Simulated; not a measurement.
# Bi3BaRb2Sb2, a composed functional: a self-consistent calculation at fixed positions

Program: an electronic-structure code (development build), plane waves with its own PAW datasets. The cell is a stack of two films. It was generated, and needn't be a real material.

## Input

Lengths are in Å, energies in eV and positions fractional. Keys for the starting density, mixing and convergence are left out.

```yaml
crystal:
  lattice:
    - [4.925669, -0.002857, -0.011109]
    - [0.002857, -4.892388, 0.043405]
    - [-0.028037, -0.109547, 12.355689]
  atoms:
    - { symbol: Bi, position: [0.001263, 0.868408, 0.123713] }
    - { symbol: Bi, position: [0.555143, 0.908508, 0.310426] }
    - { symbol: Bi, position: [0.506826, 0.336793, 0.099722] }
    - { symbol: Ba, position: [0.029589, 0.32415, 0.297064] }
    - { symbol: Rb, position: [0.142675, 0.713759, 0.585888] }
    - { symbol: Rb, position: [0.593584, 0.267348, 0.858575] }
    - { symbol: Sb, position: [0.576987, 0.221606, 0.571083] }
    - { symbol: Sb, position: [0.158087, 0.76323, 0.861496] }
kpoints:
  mp_grid: { grid: [4, 4, 2], shift: [0.5, 0.0, 0.5] }
magnetization:
  spin_polarized: false
scf:
  occupations: { method: fermi_dirac }
  lower_state_search: "off"
hamiltonian:
  pseudopotentials: { kind: paw }
  xc: { exchange: pbe, correlation: none }
basis:
  ecutwfc: 420
```

## Result

- Free energy: -61891.2484 eV per cell, -7736.4060 eV per atom (its zero depends on the PAW datasets)
- Energy extrapolated to zero smearing: -61891.1250 eV per cell
- Valence electrons: 103
- k-points at the start of the run: 16
- Spin: not polarised

Electrons near each atom are the smooth valence density's integral over a sphere (radii in Å: Bi 1.40, Ba 1.40, Rb 1.40, Sb 1.40). The spheres may overlap, only waves up to 11 Å⁻¹ are summed, and the values aren't ionic charges.

| Atom | Electrons |
|---|---|
| Bi 1 | 12.83 |
| Bi 2 | 12.91 |
| Bi 3 | 12.84 |
| Ba 4 | 7.49 |
| Rb 5 | 7.50 |
| Rb 6 | 7.54 |
| Sb 7 | 13.02 |
| Sb 8 | 13.02 |

Long-wave Fourier components of the smooth valence density, as its integral over the cell times exp(-iG·r), in electrons:

| h k l | d, Å | Re | Im |
|---|---|---|---|
| 0 0 1 | 12.354 | 8.16 | -12.3 |
| 0 0 2 | 6.177 | -3.27 | -8.32 |
| 1 0 0 | 4.926 | -10.0 | -2.76 |
| 0 1 0 | 4.892 | 9.64 | -0.84 |
| 1 0 -1 | 4.582 | 0.47 | -6.98 |
| 0 1 1 | 4.576 | -4.11 | -1.19 |
| 1 0 1 | 4.568 | 15.6 | -4.47 |
| 0 1 -1 | 4.521 | -0.89 | 13.8 |
| 0 0 3 | 4.118 | -13.6 | 15.3 |
| 0 1 2 | 3.869 | -15.9 | -4.93 |
| 1 0 -2 | 3.860 | -9.12 | -0.93 |
| 1 0 2 | 3.843 | -0.15 | 1.89 |
| 0 1 -2 | 3.802 | 5.62 | -10.1 |
| 1 1 0 | 3.473 | 17.6 | 30.4 |

This state isn't known to be the ground state.
